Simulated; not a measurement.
# O3CoLa, r2SCAN with spin-orbit coupling: a self-consistent calculation at fixed positions

Program: an electronic-structure code (development build), plane waves with its own PAW datasets. The cell is a known structure type with other elements put in, at an estimated volume. It was generated, and needn't be a real material.

## Input

Lengths are in Å, energies in eV and positions fractional. Keys for the starting density, mixing and convergence are left out.

```yaml
crystal:
  lattice:
    - [3.836306, 0.0, 0.0]
    - [0.0, 3.836306, 0.0]
    - [0.0, 0.0, 3.836306]
  atoms:
    - { symbol: O, position: [0.5, 0.5, 0.0] }
    - { symbol: O, position: [0.0, 0.5, 0.5] }
    - { symbol: O, position: [0.5, 0.0, 0.5] }
    - { symbol: Co, position: [0.5, 0.5, 0.5], spin: 3, spin_axis: [0.0, 0.0, 1.0] }
    - { symbol: La, position: [0.0, 0.0, 0.0] }
kpoints:
  mp_grid: { grid: [5, 5, 5], shift: [0.0, 0.0, 0.0] }
magnetization:
  noncollinear: true
  spin_orbit: true
scf:
  occupations: { method: fermi_dirac }
hamiltonian:
  pseudopotentials: { kind: paw_fr }
  xc: r2scan
basis:
  ecutwfc: 500
```

## Result

- Free energy: -13091.2258 eV per cell, -2618.2452 eV per atom (its zero depends on the PAW datasets)
- Energy extrapolated to zero smearing: -13091.1775 eV per cell
- Valence electrons: 46
- k-points at the start of the run: 18
- Spin: spinor wavefunctions
- Total spin moment of the cell: about (0.0, 0.0, 1.1) μB

Electrons near each atom are the smooth valence density's integral over a sphere (radii in Å: O 0.95, Co 1.39, La 1.40). The spheres may overlap, only waves up to 11 Å⁻¹ are summed, and the values aren't ionic charges. The spin moments are the program's own, under a smooth weight round each atom that overlaps its neighbours', so an atom can show some of a neighbour's spin and they needn't add up to the total.

| Atom | Electrons | Spin moment (x, y, z), μB |
|---|---|---|
| O 1 | 5.74 | 0.00, 0.00, 0.08 |
| O 2 | 5.74 | 0.00, 0.00, 0.07 |
| O 3 | 5.74 | 0.00, 0.00, 0.07 |
| Co 4 | 17.82 | 0.00, 0.00, 1.05 |
| La 5 | 8.02 | 0.00, 0.00, 0.00 |

Long-wave Fourier components of the smooth valence density, as its integral over the cell times exp(-iG·r), in electrons:

| h k l | d, Å | Re | Im |
|---|---|---|---|
| 0 0 1 | 3.836 | -13.3 | 0.00 |
| 0 1 0 | 3.836 | -13.3 | 0.00 |
| 1 0 0 | 3.836 | -13.3 | 0.00 |
| 0 1 1 | 2.713 | 10.9 | 0.00 |
| 0 1 -1 | 2.713 | 10.9 | 0.00 |
| 1 0 1 | 2.713 | 10.9 | 0.00 |
| 1 0 -1 | 2.713 | 10.9 | 0.00 |
| 1 1 0 | 2.713 | 10.9 | 0.00 |
| 1 -1 0 | 2.713 | 10.9 | 0.00 |
| 1 1 1 | 2.215 | 2.05 | 0.00 |
| 1 1 -1 | 2.215 | 2.05 | 0.00 |
| 1 -1 1 | 2.215 | 2.05 | 0.00 |
| 1 -1 -1 | 2.215 | 2.05 | 0.00 |
| 0 0 2 | 1.918 | 18.9 | 0.00 |

A later search on this cell and these settings reached a state 3.5 meV per atom lower, so the state above isn't the ground state.
